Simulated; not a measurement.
# Bi2Au2P2Se6, PBE: a self-consistent calculation at fixed positions

Program: an electronic-structure code (development build), plane waves with its own PAW datasets. The cell is a known structure type with other elements put in, then strained and with its atoms displaced. It was generated, and needn't be a real material.

## Input

Lengths are in Å, energies in eV and positions fractional. Keys for the starting density, mixing and convergence are left out.

```yaml
crystal:
  lattice:
    - [5.831335, 3.298146, 0.186547]
    - [6.057101, -3.683689, 0.112379]
    - [-1.943831, -3.504359, -7.640106]
  atoms:
    - { symbol: Bi, position: [0.064709, 0.320243, 0.773833] }
    - { symbol: Bi, position: [0.961305, 0.687944, 0.232231] }
    - { symbol: Au, position: [0.238481, 0.774383, 0.9691] }
    - { symbol: Au, position: [0.77063, 0.269423, 0.99657] }
    - { symbol: P, position: [0.343993, 0.016517, 0.324409] }
    - { symbol: P, position: [0.662786, 0.946106, 0.664334] }
    - { symbol: Se, position: [0.470002, 0.234766, 0.196332] }
    - { symbol: Se, position: [0.567908, 0.789017, 0.820009] }
    - { symbol: Se, position: [0.970194, 0.804201, 0.667839] }
    - { symbol: Se, position: [0.506896, 0.697376, 0.334876] }
    - { symbol: Se, position: [0.05857, 0.173696, 0.331964] }
    - { symbol: Se, position: [0.471709, 0.315525, 0.687828] }
kpoints:
  mp_grid: { grid: [4, 3, 3], shift: [0.5, 0.5, 0.0] }
magnetization:
  spin_polarized: false
scf:
  occupations: { method: fermi_dirac }
  lower_state_search: "off"
hamiltonian:
  pseudopotentials: { kind: paw }
  xc: pbe
basis:
  ecutwfc: 420
```

## Result

- Free energy: -85408.5929 eV per cell, -7117.3827 eV per atom (its zero depends on the PAW datasets)
- Energy extrapolated to zero smearing: -85408.4872 eV per cell
- Valence electrons: 174
- k-points at the start of the run: 18
- Spin: not polarised

Electrons near each atom are the smooth valence density's integral over a sphere (radii in Å: Bi 1.40, Au 1.40, P 1.39, Se 1.40). The spheres may overlap, only waves up to 11 Å⁻¹ are summed, and the values aren't ionic charges.

| Atom | Electrons |
|---|---|
| Bi 1 | 12.58 |
| Bi 2 | 12.57 |
| Au 3 | 17.77 |
| Au 4 | 17.79 |
| P 5 | 6.69 |
| P 6 | 5.89 |
| Se 7 | 14.76 |
| Se 8 | 14.99 |
| Se 9 | 15.73 |
| Se 10 | 15.29 |
| Se 11 | 15.78 |
| Se 12 | 15.02 |

Long-wave Fourier components of the smooth valence density, as its integral over the cell times exp(-iG·r), in electrons:

| h k l | d, Å | Re | Im |
|---|---|---|---|
| 0 0 1 | 7.547 | 17.4 | 3.85 |
| 0 1 0 | 5.967 | 3.78 | 1.86 |
| 1 0 -1 | 5.711 | 3.97 | 1.91 |
| 1 1 0 | 5.689 | 8.97 | -1.51 |
| 0 1 1 | 5.433 | -10.3 | -3.66 |
| 1 1 -1 | 5.335 | 33.8 | -1.08 |
| 1 0 0 | 5.117 | -5.64 | -2.93 |
| 0 1 -1 | 4.174 | 4.68 | -0.76 |
| 1 0 -2 | 4.144 | -3.49 | 6.61 |
| 1 1 1 | 4.024 | 7.33 | -5.78 |
| 0 0 2 | 3.774 | -39.3 | 10.3 |
| 1 1 -2 | 3.664 | -18.8 | -13.3 |
| 0 1 2 | 3.657 | -11.9 | 5.41 |
| 1 2 0 | 3.540 | 4.37 | -5.61 |

This state isn't known to be the ground state.
